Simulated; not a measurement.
# PdGe, r2SCAN: a self-consistent calculation at fixed positions

Program: an electronic-structure code (development build), plane waves with its own PAW datasets. The system is an isolated atom, molecule or cluster in a periodic box.

## Input

Lengths are in Å, energies in eV and positions fractional. Keys for the starting density, mixing and convergence are left out.

```yaml
crystal:
  lattice:
    - [12.419935, 0.0, 0.0]
    - [0.0, 13.732898, 0.0]
    - [0.0, 0.0, 10.874355]
  atoms:
    - { symbol: Pd, position: [0.926495, 0.244707, 0.101923] }
    - { symbol: Ge, position: [0.078477, 0.100762, 0.159428] }
kpoints:
  mp_grid: { grid: [1, 1, 1], shift: [0.0, 0.0, 0.0] }
magnetization:
  spin_polarized: false
scf:
  occupations: { method: fermi_dirac }
  lower_state_search: "off"
hamiltonian:
  pseudopotentials: { kind: paw }
  xc: r2scan
basis:
  ecutwfc: 500
```

## Result

- Free energy: -11282.3380 eV per cell, -5641.1690 eV per atom (its zero depends on the PAW datasets)
- Energy extrapolated to zero smearing: -11282.2653 eV per cell
- Valence electrons: 32
- k-points at the start of the run: 1
- Spin: not polarised

Electrons near each atom are the smooth valence density's integral over a sphere (radii in Å: Pd 1.40, Ge 1.40). The spheres may overlap, only waves up to 11 Å⁻¹ are summed, and the values aren't ionic charges.

| Atom | Electrons |
|---|---|
| Pd 1 | 16.94 |
| Ge 2 | 12.30 |

Long-wave Fourier components of the smooth valence density, as its integral over the cell times exp(-iG·r), in electrons:

| h k l | d, Å | Re | Im |
|---|---|---|---|
| 0 1 0 | 13.733 | 11.6 | -25.7 |
| 1 0 0 | 12.420 | 27.7 | 1.41 |
| 0 0 1 | 10.874 | 21.2 | -21.7 |
| 1 1 0 | 9.211 | 13.8 | -27.0 |
| 1 -1 0 | 9.211 | 5.92 | 17.6 |
| 0 1 1 | 8.525 | -10.5 | -27.1 |
| 0 1 -1 | 8.525 | 22.9 | -8.57 |
| 1 0 1 | 8.181 | 17.7 | -16.1 |
| 1 0 -1 | 8.181 | 19.1 | 21.4 |
| 1 1 1 | 7.029 | -9.18 | -27.2 |
| 1 1 -1 | 7.029 | 27.7 | -8.54 |
| 1 -1 1 | 7.029 | 11.9 | 6.68 |
| 1 -1 -1 | 7.029 | -9.20 | 19.6 |
| 0 2 0 | 6.866 | -12.7 | -13.3 |

This state isn't known to be the ground state.
